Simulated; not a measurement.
# Ga2Tl2O8, a composed functional: a self-consistent calculation at fixed positions

Program: an electronic-structure code (development build), plane waves with its own PAW datasets. The cell is a known structure type with other elements put in, then strained and with its atoms displaced. It was generated, and needn't be a real material.

## Input

Lengths are in Å, energies in eV and positions fractional. Keys for the starting density, mixing and convergence are left out.

```yaml
crystal:
  lattice:
    - [2.668606, 3.97662, -0.104683]
    - [2.846796, -4.096637, -0.060237]
    - [0.216153, 0.039236, -7.09832]
  atoms:
    - { symbol: Ga, position: [0.361579, 0.628373, 0.761156] }
    - { symbol: Ga, position: [0.630907, 0.36808, 0.257964] }
    - { symbol: Tl, position: [0.962719, 0.004733, 0.003928] }
    - { symbol: Tl, position: [0.003069, 0.983212, 0.473608] }
    - { symbol: O, position: [0.693609, 0.733456, 0.743315] }
    - { symbol: O, position: [0.262348, 0.212955, 0.255087] }
    - { symbol: O, position: [0.78352, 0.746988, 0.223819] }
    - { symbol: O, position: [0.228173, 0.261665, 0.75212] }
    - { symbol: O, position: [0.285179, 0.75766, 0.944799] }
    - { symbol: O, position: [0.745715, 0.226742, 0.423425] }
    - { symbol: O, position: [0.744654, 0.257739, 0.068221] }
    - { symbol: O, position: [0.231287, 0.76642, 0.574817] }
kpoints:
  mp_grid: { grid: [4, 4, 3], shift: [0.0, 0.5, 0.0] }
magnetization:
  spin_polarized: false
scf:
  occupations: { method: gaussian, width: 0.2727 }
  lower_state_search: "off"
hamiltonian:
  pseudopotentials: { kind: paw }
  xc: { exchange: rpbe, correlation: pbe }
basis:
  ecutwfc: 420
```

## Result

- Free energy: -35025.9577 eV per cell, -2918.8298 eV per atom (its zero depends on the PAW datasets)
- Energy extrapolated to zero smearing: -35025.6968 eV per cell
- Valence electrons: 100
- k-points at the start of the run: 24
- Spin: not polarised

Electrons near each atom are the smooth valence density's integral over a sphere (radii in Å: Ga 1.40, Tl 1.40, O 0.95). The spheres may overlap, only waves up to 11 Å⁻¹ are summed, and the values aren't ionic charges.

| Atom | Electrons |
|---|---|
| Ga 1 | 16.49 |
| Ga 2 | 15.82 |
| Tl 3 | 11.58 |
| Tl 4 | 11.68 |
| O 5 | 5.88 |
| O 6 | 5.84 |
| O 7 | 5.79 |
| O 8 | 5.65 |
| O 9 | 5.74 |
| O 10 | 5.81 |
| O 11 | 5.81 |
| O 12 | 5.71 |

Long-wave Fourier components of the smooth valence density, as its integral over the cell times exp(-iG·r), in electrons:

| h k l | d, Å | Re | Im |
|---|---|---|---|
| 0 0 1 | 7.088 | 1.41 | -2.56 |
| 0 1 0 | 4.643 | 5.85 | 0.68 |
| 1 0 0 | 4.455 | 3.04 | 1.44 |
| 1 -1 0 | 4.034 | 14.6 | 0.69 |
| 0 1 1 | 3.964 | -24.2 | -3.12 |
| 1 0 1 | 3.872 | 21.9 | -1.06 |
| 0 1 -1 | 3.809 | 21.5 | 4.19 |
| 1 0 -1 | 3.680 | -24.6 | 4.64 |
| 0 0 2 | 3.544 | -10.6 | 2.42 |
| 1 -1 1 | 3.525 | -23.8 | 3.76 |
| 1 -1 -1 | 3.486 | 23.6 | 5.87 |
| 0 1 2 | 2.879 | 27.8 | 2.23 |
| 1 0 2 | 2.853 | 25.3 | 0.92 |
| 0 1 -2 | 2.760 | 21.7 | 0.39 |

This state isn't known to be the ground state.
